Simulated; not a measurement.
# Si4Ce2Sn3, PBE: a self-consistent calculation at fixed positions

Program: an electronic-structure code (development build), plane waves with its own PAW datasets. The cell is a crystal's, with a point defect. It was generated, and needn't be a real material.

## Input

Lengths are in Å, energies in eV and positions fractional. Keys for the starting density, mixing and convergence are left out.

```yaml
crystal:
  lattice:
    - [4.410498, -0.003536, 0.054705]
    - [-0.003536, 4.387244, -0.006921]
    - [0.122129, -0.015452, 9.889124]
  atoms:
    - { symbol: Si, position: [0.999878, 0.507483, 0.632908] }
    - { symbol: Si, position: [0.498563, 0.994754, 0.361497] }
    - { symbol: Ce, position: [0.998647, 0.501856, 0.246587] }
    - { symbol: Ce, position: [0.495843, 0.997215, 0.764898] }
    - { symbol: Sn, position: [0.995885, 0.989713, 0.499306] }
    - { symbol: Si, position: [0.003995, 0.992362, 0.005472] }
    - { symbol: Si, position: [0.502305, 0.48348, 0.005561] }
    - { symbol: Sn, position: [0.001773, 0.507738, 0.899227] }
    - { symbol: Sn, position: [0.496902, 0.011405, 0.105252] }
kpoints:
  mp_grid: { grid: [4, 4, 2], shift: [0.0, 0.0, 0.5] }
magnetization:
  spin_polarized: false
scf:
  occupations: { method: fermi_dirac }
  lower_state_search: "off"
hamiltonian:
  pseudopotentials: { kind: paw }
  xc: pbe
basis:
  ecutwfc: 420
```

## Result

- Free energy: -33763.6298 eV per cell, -3751.5144 eV per atom (its zero depends on the PAW datasets)
- Energy extrapolated to zero smearing: -33763.3723 eV per cell
- Valence electrons: 82
- k-points at the start of the run: 16
- Spin: not polarised

Electrons near each atom are the smooth valence density's integral over a sphere (radii in Å: Si 1.40, Ce 1.40, Sn 1.40). The spheres may overlap, only waves up to 11 Å⁻¹ are summed, and the values aren't ionic charges.

| Atom | Electrons |
|---|---|
| Si 1 | 3.31 |
| Si 2 | 3.35 |
| Ce 3 | 9.36 |
| Ce 4 | 9.35 |
| Sn 5 | 12.50 |
| Si 6 | 3.90 |
| Si 7 | 3.92 |
| Sn 8 | 12.83 |
| Sn 9 | 12.92 |

Long-wave Fourier components of the smooth valence density, as its integral over the cell times exp(-iG·r), in electrons:

| h k l | d, Å | Re | Im |
|---|---|---|---|
| 0 0 1 | 9.887 | 11.5 | -0.73 |
| 0 0 2 | 4.943 | 5.55 | 0.72 |
| 1 0 0 | 4.410 | 10.5 | -0.24 |
| 0 1 0 | 4.387 | 10.4 | 0.72 |
| 1 0 1 | 4.065 | -10.2 | 1.01 |
| 0 1 -1 | 4.015 | -8.77 | 0.62 |
| 0 1 1 | 4.005 | -10.3 | -2.71 |
| 1 0 -1 | 3.990 | -10.5 | -2.16 |
| 1 0 2 | 3.332 | 9.30 | 13.2 |
| 0 0 3 | 3.296 | -11.9 | 0.19 |
| 0 1 -2 | 3.286 | 9.27 | 13.0 |
| 0 1 2 | 3.276 | 7.23 | -12.4 |
| 1 0 -2 | 3.251 | 9.19 | -12.6 |
| 1 -1 0 | 3.112 | -17.9 | -1.85 |

This state isn't known to be the ground state.
